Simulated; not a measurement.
# PdRb2Pb6, r2SCAN: a self-consistent calculation at fixed positions

Program: an electronic-structure code (development build), plane waves with its own PAW datasets. The cell is a known structure type with other elements put in, at an estimated volume. It was generated, and needn't be a real material.

## Input

Lengths are in Å, energies in eV and positions fractional. Keys for the starting density, mixing and convergence are left out.

```yaml
crystal:
  lattice:
    - [0.0, 5.031684, 5.031684]
    - [5.031684, 0.0, 5.031684]
    - [5.031684, 5.031684, 0.0]
  atoms:
    - { symbol: Pd, position: [0.0, 0.0, 0.0] }
    - { symbol: Rb, position: [0.25, 0.25, 0.25] }
    - { symbol: Rb, position: [0.75, 0.75, 0.75] }
    - { symbol: Pb, position: [0.75, 0.25, 0.25] }
    - { symbol: Pb, position: [0.25, 0.75, 0.25] }
    - { symbol: Pb, position: [0.25, 0.75, 0.75] }
    - { symbol: Pb, position: [0.75, 0.25, 0.75] }
    - { symbol: Pb, position: [0.25, 0.25, 0.75] }
    - { symbol: Pb, position: [0.75, 0.75, 0.25] }
kpoints:
  mp_grid: { grid: [3, 3, 3], shift: [0.0, 0.0, 0.0] }
magnetization:
  spin_polarized: false
scf:
  occupations: { method: fermi_dirac, width: 0.0618 }
  lower_state_search: "off"
hamiltonian:
  pseudopotentials: { kind: paw }
  xc: r2scan
basis:
  ecutwfc: 500
```

## Result

- Free energy: -85065.9140 eV per cell, -9451.7682 eV per atom (its zero depends on the PAW datasets)
- Energy extrapolated to zero smearing: -85065.9025 eV per cell
- Valence electrons: 120
- k-points at the start of the run: 4
- Spin: not polarised

Electrons near each atom are the smooth valence density's integral over a sphere (radii in Å: Pd 1.40, Rb 1.40, Pb 1.40). The spheres may overlap, only waves up to 11 Å⁻¹ are summed, and the values aren't ionic charges.

| Atom | Electrons |
|---|---|
| Pd 1 | 18.01 |
| Rb 2 | 7.55 |
| Rb 3 | 7.55 |
| Pb 4 | 12.11 |
| Pb 5 | 12.11 |
| Pb 6 | 12.11 |
| Pb 7 | 12.11 |
| Pb 8 | 12.11 |
| Pb 9 | 12.11 |

Long-wave Fourier components of the smooth valence density, as its integral over the cell times exp(-iG·r), in electrons:

| h k l | d, Å | Re | Im |
|---|---|---|---|
| 0 0 1 | 5.810 | 15.8 | 0.00 |
| 0 1 0 | 5.810 | 15.8 | 0.00 |
| 1 0 0 | 5.810 | 15.8 | 0.00 |
| 1 1 1 | 5.810 | 15.8 | 0.00 |
| 0 1 1 | 5.032 | 24.1 | 0.00 |
| 1 0 1 | 5.032 | 24.1 | 0.00 |
| 1 1 0 | 5.032 | 24.1 | 0.00 |
| 0 1 -1 | 3.558 | 5.67 | 0.00 |
| 1 0 -1 | 3.558 | 5.67 | 0.00 |
| 1 1 2 | 3.558 | 5.67 | 0.00 |
| 1 2 1 | 3.558 | 5.67 | 0.00 |
| 1 -1 0 | 3.558 | 5.67 | 0.00 |
| 2 1 1 | 3.558 | 5.67 | 0.00 |
| 0 1 2 | 3.034 | 11.9 | 0.00 |

This state isn't known to be the ground state.
